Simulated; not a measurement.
# Pb2I2F2, PBE: a self-consistent calculation at fixed positions

Program: an electronic-structure code (development build), plane waves with its own PAW datasets. The cell is strained, with displaced atoms. It was generated, and needn't be a real material.

## Input

Lengths are in Å, energies in eV and positions fractional. Keys for the starting density, mixing and convergence are left out.

```yaml
crystal:
  lattice:
    - [4.233185, 0.010514, 0.001172]
    - [0.010514, 4.220699, 0.010258]
    - [0.002433, 0.021303, 8.794645]
  atoms:
    - { symbol: Pb, position: [0.219488, 0.245266, 0.162052] }
    - { symbol: Pb, position: [0.812574, 0.736255, 0.824502] }
    - { symbol: I, position: [0.190406, 0.253309, 0.689223] }
    - { symbol: I, position: [0.778895, 0.744312, 0.364224] }
    - { symbol: F, position: [0.758081, 0.244424, 0.021953] }
    - { symbol: F, position: [0.207735, 0.708857, 0.006602] }
kpoints:
  mp_grid: { grid: [4, 4, 2], shift: [0.5, 0.0, 0.5] }
magnetization:
  spin_polarized: false
scf:
  occupations: { method: fermi_dirac }
  lower_state_search: "off"
hamiltonian:
  pseudopotentials: { kind: paw }
  xc: pbe
basis:
  ecutwfc: 420
```

## Result

- Free energy: -40458.2057 eV per cell, -6743.0343 eV per atom (its zero depends on the PAW datasets)
- Energy extrapolated to zero smearing: -40458.2057 eV per cell
- Valence electrons: 76
- k-points at the start of the run: 16
- Spin: not polarised

Electrons near each atom are the smooth valence density's integral over a sphere (radii in Å: Pb 1.40, I 1.40, F 0.96). The spheres may overlap, only waves up to 11 Å⁻¹ are summed, and the values aren't ionic charges.

| Atom | Electrons |
|---|---|
| Pb 1 | 11.79 |
| Pb 2 | 11.88 |
| I 3 | 15.16 |
| I 4 | 15.10 |
| F 5 | 6.68 |
| F 6 | 6.69 |

Long-wave Fourier components of the smooth valence density, as its integral over the cell times exp(-iG·r), in electrons:

| h k l | d, Å | Re | Im |
|---|---|---|---|
| 0 0 1 | 8.795 | 9.63 | 2.00 |
| 0 0 2 | 4.397 | -9.30 | 0.92 |
| 1 0 0 | 4.233 | 14.5 | 0.43 |
| 0 1 0 | 4.221 | -2.64 | -0.21 |
| 1 0 1 | 3.815 | 6.11 | -0.38 |
| 1 0 -1 | 3.813 | -3.64 | -8.34 |
| 0 1 1 | 3.812 | 2.75 | -5.11 |
| 0 1 -1 | 3.798 | -5.07 | -3.47 |
| 0 1 2 | 3.052 | -31.9 | 4.09 |
| 1 0 2 | 3.050 | -31.4 | 4.80 |
| 1 0 -2 | 3.049 | 24.1 | 4.67 |
| 0 1 -2 | 3.038 | 30.3 | 5.84 |
| 1 1 0 | 2.996 | -23.6 | 1.21 |
| 1 -1 0 | 2.981 | 22.0 | -0.05 |

This state isn't known to be the ground state.
